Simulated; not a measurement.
# NdCr2O6, PBE +U: a self-consistent calculation at fixed positions

Program: an electronic-structure code (development build), plane waves with its own PAW datasets. The cell is a known structure type with other elements put in, at an estimated volume. It was generated, and needn't be a real material.

## Input

Lengths are in Å, energies in eV and positions fractional. Keys for the starting density, mixing and convergence are left out.

```yaml
crystal:
  lattice:
    - [5.17387834, 0.0, 0.0]
    - [-2.58693968, 4.48071347, 0.0]
    - [0.0, 0.0, 4.79231821]
  atoms:
    - { symbol: Nd, position: [0.0, 0.0, 0.0] }
    - { symbol: Cr, position: [0.3333, 0.6667, 0.5] }
    - { symbol: Cr, position: [0.6667, 0.3333, 0.5] }
    - { symbol: O, position: [0.341, 0.0, 0.2664] }
    - { symbol: O, position: [0.0, 0.341, 0.2664] }
    - { symbol: O, position: [0.659, 0.659, 0.2664] }
    - { symbol: O, position: [0.0, 0.659, 0.7336] }
    - { symbol: O, position: [0.659, 0.0, 0.7336] }
    - { symbol: O, position: [0.341, 0.341, 0.7336] }
kpoints:
  mp_grid: { grid: [4, 4, 4], shift: [0.0, 0.0, 0.5] }
magnetization:
  spin_polarized: true
scf:
  occupations: { method: methfessel_paxton, width: 0.1049 }
hamiltonian:
  pseudopotentials: { kind: paw }
  xc: pbe
  hubbard:
    projectors: all-electron-ortho-atomic
    sites:
      - { species: Cr, l: d, u: 6.52, j: 0.89 }
      - { species: Nd, l: f, u: 2.99, j: 0.61 }
basis:
  ecutwfc: 420
```

## Result

- Free energy: -17486.4896 eV per cell, -1942.9433 eV per atom (its zero depends on the PAW datasets)
- Energy extrapolated to zero smearing: -17486.4893 eV per cell
- Valence electrons: 78
- k-points at the start of the run: 20
- Spin: collinear
- Total spin moment of the cell: about 6.0 μB

Electrons near each atom are the smooth valence density's integral over a sphere (radii in Å: Nd 1.40, Cr 1.40, O 0.95). The spheres may overlap, only waves up to 11 Å⁻¹ are summed, and the values aren't ionic charges. The spin moments are the program's own, from other spheres that don't overlap.

| Atom | Electrons | Spin moment, μB |
|---|---|---|
| Nd 1 | 11.86 | 2.33 |
| Cr 2 | 13.62 | 2.44 |
| Cr 3 | 13.62 | 2.44 |
| O 4 | 5.63 | -0.37 |
| O 5 | 5.63 | -0.37 |
| O 6 | 5.63 | -0.37 |
| O 7 | 5.63 | -0.37 |
| O 8 | 5.63 | -0.37 |
| O 9 | 5.63 | -0.37 |

Long-wave Fourier components of the smooth valence density, as its integral over the cell times exp(-iG·r), in electrons:

| h k l | d, Å | Re | Im |
|---|---|---|---|
| 0 0 1 | 4.792 | -16.3 | 0.00 |
| 0 1 0 | 4.481 | -2.62 | 0.00 |
| 1 0 0 | 4.481 | -2.62 | 0.00 |
| 1 -1 0 | 4.481 | -2.64 | 0.00 |
| 0 1 1 | 3.273 | 16.9 | 0.00 |
| 0 1 -1 | 3.273 | 16.9 | 0.00 |
| 1 0 1 | 3.273 | 16.9 | 0.00 |
| 1 0 -1 | 3.273 | 16.9 | 0.00 |
| 1 -1 1 | 3.273 | 16.9 | 0.00 |
| 1 -1 -1 | 3.273 | 16.9 | 0.00 |
| 1 1 0 | 2.587 | 9.92 | 0.00 |
| 1 -2 0 | 2.587 | 9.92 | 0.00 |
| 2 -1 0 | 2.587 | 9.92 | 0.00 |
| 0 0 2 | 2.396 | -1.50 | 0.00 |

This state isn't known to be the ground state. An open f shell has many self-consistent states, and a run often ends in a higher one.
